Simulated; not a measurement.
# Ge4Fe2Rb2, PBE: a self-consistent calculation at fixed positions

Program: an electronic-structure code (development build), plane waves with its own PAW datasets. The cell is a known structure type with other elements put in, at an estimated volume. It was generated, and needn't be a real material.

## Input

Lengths are in Å, energies in eV and positions fractional. Keys for the starting density, mixing and convergence are left out.

```yaml
crystal:
  lattice:
    - [4.42045, 0.0, 0.0]
    - [2.210225, -8.801719, 0.0]
    - [0.0, 0.0, -4.337795]
  atoms:
    - { symbol: Ge, position: [0.4508, 0.0984, 0.75] }
    - { symbol: Ge, position: [0.5492, 0.9016, 0.25] }
    - { symbol: Ge, position: [0.7482, 0.5036, 0.75] }
    - { symbol: Ge, position: [0.2518, 0.4964, 0.25] }
    - { symbol: Fe, position: [0.3167, 0.3666, 0.75] }
    - { symbol: Fe, position: [0.6833, 0.6334, 0.25] }
    - { symbol: Rb, position: [0.105, 0.79, 0.75] }
    - { symbol: Rb, position: [0.895, 0.21, 0.25] }
kpoints:
  mp_grid: { grid: [4, 2, 4], shift: [0.5, 0.5, 0.5] }
magnetization:
  spin_polarized: false
scf:
  occupations: { method: fermi_dirac, width: 0.0589 }
  lower_state_search: "off"
hamiltonian:
  pseudopotentials: { kind: paw }
  xc: pbe
basis:
  ecutwfc: 420
```

## Result

- Free energy: -32672.7265 eV per cell, -4084.0908 eV per atom (its zero depends on the PAW datasets)
- Energy extrapolated to zero smearing: -32672.6742 eV per cell
- Valence electrons: 106
- k-points at the start of the run: 8
- Spin: not polarised

Electrons near each atom are the smooth valence density's integral over a sphere (radii in Å: Ge 1.40, Fe 1.40, Rb 1.40). The spheres may overlap, only waves up to 11 Å⁻¹ are summed, and the values aren't ionic charges.

| Atom | Electrons |
|---|---|
| Ge 1 | 12.85 |
| Ge 2 | 12.85 |
| Ge 3 | 13.03 |
| Ge 4 | 13.03 |
| Fe 5 | 15.77 |
| Fe 6 | 15.77 |
| Rb 7 | 7.58 |
| Rb 8 | 7.58 |

Long-wave Fourier components of the smooth valence density, as its integral over the cell times exp(-iG·r), in electrons:

| h k l | d, Å | Re | Im |
|---|---|---|---|
| 0 1 0 | 8.802 | -21.4 | 0.00 |
| 0 2 0 | 4.401 | 17.0 | 0.00 |
| 1 0 0 | 4.287 | -23.6 | 0.00 |
| 1 1 0 | 4.287 | -23.6 | 0.00 |
| 0 1 1 | 3.891 | 20.9 | 0.00 |
| 0 1 -1 | 3.891 | -20.9 | 0.00 |
| 1 2 0 | 3.531 | 7.84 | 0.00 |
| 1 -1 0 | 3.531 | 7.83 | 0.00 |
| 0 2 1 | 3.089 | -7.93 | 0.00 |
| 0 2 -1 | 3.089 | 7.93 | 0.00 |
| 1 0 1 | 3.049 | 12.7 | 0.00 |
| 1 0 -1 | 3.049 | -12.7 | 0.00 |
| 1 1 1 | 3.049 | -12.8 | 0.00 |
| 1 1 -1 | 3.049 | 12.8 | 0.00 |

This state isn't known to be the ground state.
